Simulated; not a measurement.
# O3LaV, HSE06: a self-consistent calculation at fixed positions

Program: an electronic-structure code (development build), plane waves with its own PAW datasets. The cell matches entry 4124856 of the Crystallography Open Database, at 0.993 times its volume per atom.

## Input

Lengths are in Å, energies in eV and positions fractional. Keys for the starting density, mixing and convergence are left out.

```yaml
crystal:
  lattice:
    - [3.900372, 0.0, 0.0]
    - [0.0, 3.900372, 0.0]
    - [0.0, 0.0, 3.900372]
  atoms:
    - { symbol: O, position: [0.5, 0.5, 0.0], spin: 0.0 }
    - { symbol: O, position: [0.0, 0.5, 0.5], spin: 0.0 }
    - { symbol: O, position: [0.5, 0.0, 0.5], spin: 0.0 }
    - { symbol: La, position: [0.0, 0.0, 0.0], spin: 0.0 }
    - { symbol: V, position: [0.5, 0.5, 0.5], spin: 2.0 }
kpoints:
  mp_grid: { grid: [5, 5, 5], shift: [0, 0, 0] }
magnetization:
  spin_polarized: true
scf:
  occupations: { method: fermi_dirac }
hamiltonian:
  pseudopotentials: { kind: paw }
  xc: hse06
basis:
  ecutwfc: 420
```

## Result

- Free energy: -10875.2029 eV per cell, -2175.0406 eV per atom (its zero depends on the PAW datasets)
- Energy extrapolated to zero smearing: -10875.2022 eV per cell
- Valence electrons: 42
- k-points at the start of the run: 10
- Spin: collinear
- Total spin moment of the cell: about 2.0 μB

Electrons near each atom are the smooth valence density's integral over a sphere (radii in Å: O 0.95, La 1.40, V 1.40). The spheres may overlap, only waves up to 11 Å⁻¹ are summed, and the values aren't ionic charges. The spin moments are the program's own, from other spheres that don't overlap.

| Atom | Electrons | Spin moment, μB |
|---|---|---|
| O 1 | 5.79 | 0.02 |
| O 2 | 5.79 | 0.02 |
| O 3 | 5.79 | 0.02 |
| La 4 | 8.02 | 0.02 |
| V 5 | 13.35 | 1.47 |

Long-wave Fourier components of the smooth valence density, as the integral over the cell of the density times exp(-iG·r), in electrons:

| h k l | d, Å | Re | Im |
|---|---|---|---|
| 0 0 1 | 3.900 | -9.14 | 0.00 |
| 0 1 0 | 3.900 | -9.14 | 0.00 |
| 1 0 0 | 3.900 | -9.14 | 0.00 |
| 0 1 1 | 2.758 | 6.93 | 0.00 |
| 0 1 -1 | 2.758 | 6.82 | 0.00 |
| 1 0 1 | 2.758 | 6.82 | 0.00 |
| 1 0 -1 | 2.758 | 6.93 | 0.00 |
| 1 1 0 | 2.758 | 6.82 | 0.00 |
| 1 -1 0 | 2.758 | 6.93 | 0.00 |
| 1 1 1 | 2.252 | 6.30 | 0.00 |
| 1 1 -1 | 2.252 | 6.30 | 0.00 |
| 1 -1 1 | 2.252 | 6.30 | 0.00 |
| 1 -1 -1 | 2.252 | 6.21 | 0.00 |
| 0 0 2 | 1.950 | 15.6 | 0.00 |

This state isn't known to be the ground state. A hybrid can settle in a wrong state on a partly filled d or f shell, so these values are doubtful.
